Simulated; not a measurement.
# N8Zn4Sn4, r2SCAN: a self-consistent calculation at fixed positions

Program: an electronic-structure code (development build), plane waves with its own PAW datasets. The cell is a known structure type with other elements put in, at an estimated volume. It was generated, and needn't be a real material.

## Input

Lengths are in Å, energies in eV and positions fractional. Keys for the starting density, mixing and convergence are left out.

```yaml
crystal:
  lattice:
    - [5.767255, 0.0, 0.0]
    - [0.0, 6.810944, 0.0]
    - [0.0, 0.0, 5.492321]
  atoms:
    - { symbol: "N", position: [0.07, 0.115, 0.365] }
    - { symbol: "N", position: [0.93, 0.885, 0.865] }
    - { symbol: "N", position: [0.43, 0.615, 0.865] }
    - { symbol: "N", position: [0.57, 0.385, 0.365] }
    - { symbol: Zn, position: [0.083, 0.62, 0.0] }
    - { symbol: Zn, position: [0.917, 0.38, 0.5] }
    - { symbol: Zn, position: [0.417, 0.12, 0.5] }
    - { symbol: Zn, position: [0.583, 0.88, 0.0] }
    - { symbol: Sn, position: [0.083, 0.125, 0.0] }
    - { symbol: Sn, position: [0.917, 0.875, 0.5] }
    - { symbol: Sn, position: [0.417, 0.625, 0.5] }
    - { symbol: Sn, position: [0.583, 0.375, 0.0] }
    - { symbol: "N", position: [0.095, 0.64, 0.385] }
    - { symbol: "N", position: [0.905, 0.36, 0.885] }
    - { symbol: "N", position: [0.405, 0.14, 0.885] }
    - { symbol: "N", position: [0.595, 0.86, 0.385] }
kpoints:
  mp_grid: { grid: [3, 3, 4], shift: [0.5, 0.0, 0.0] }
magnetization:
  spin_polarized: false
scf:
  occupations: { method: fermi_dirac }
  lower_state_search: "off"
hamiltonian:
  pseudopotentials: { kind: paw }
  xc: r2scan
basis:
  ecutwfc: 500
```

## Result

- Free energy: -40535.9028 eV per cell, -2533.4939 eV per atom (its zero depends on the PAW datasets)
- Energy extrapolated to zero smearing: -40535.9027 eV per cell
- Valence electrons: 144
- k-points at the start of the run: 12
- Spin: not polarised

Electrons near each atom are the smooth valence density's integral over a sphere (radii in Å: N 1.02, Zn 1.40, Sn 1.40). The spheres may overlap, only waves up to 11 Å⁻¹ are summed, and the values aren't ionic charges.

| Atom | Electrons |
|---|---|
| N 1 | 5.00 |
| N 2 | 5.00 |
| N 3 | 5.00 |
| N 4 | 5.00 |
| Zn 5 | 11.40 |
| Zn 6 | 11.40 |
| Zn 7 | 11.40 |
| Zn 8 | 11.40 |
| Sn 9 | 12.95 |
| Sn 10 | 12.95 |
| Sn 11 | 12.95 |
| Sn 12 | 12.95 |
| N 13 | 5.03 |
| N 14 | 5.03 |
| N 15 | 5.03 |
| N 16 | 5.03 |

Long-wave Fourier components of the smooth valence density, as its integral over the cell times exp(-iG·r), in electrons:

| h k l | d, Å | Re | Im |
|---|---|---|---|
| 1 1 0 | 4.401 | 3.02 | 0.00 |
| 1 -1 0 | 4.401 | 3.02 | 0.00 |
| 0 1 1 | 4.275 | 0.23 | -4.44 |
| 0 1 -1 | 4.275 | -0.23 | -4.44 |
| 1 1 1 | 3.435 | -0.09 | -0.43 |
| 1 1 -1 | 3.435 | 0.09 | -0.43 |
| 1 -1 1 | 3.435 | -0.09 | -0.43 |
| 1 -1 -1 | 3.435 | 0.09 | -0.43 |
| 0 2 0 | 3.405 | 1.29 | 0.00 |
| 1 2 0 | 2.932 | -46.0 | 0.00 |
| 1 -2 0 | 2.932 | 46.0 | 0.00 |
| 2 0 0 | 2.884 | 46.2 | 0.00 |
| 0 0 2 | 2.746 | 62.1 | 26.1 |
| 2 1 0 | 2.655 | 3.61 | 0.00 |

This state isn't known to be the ground state.
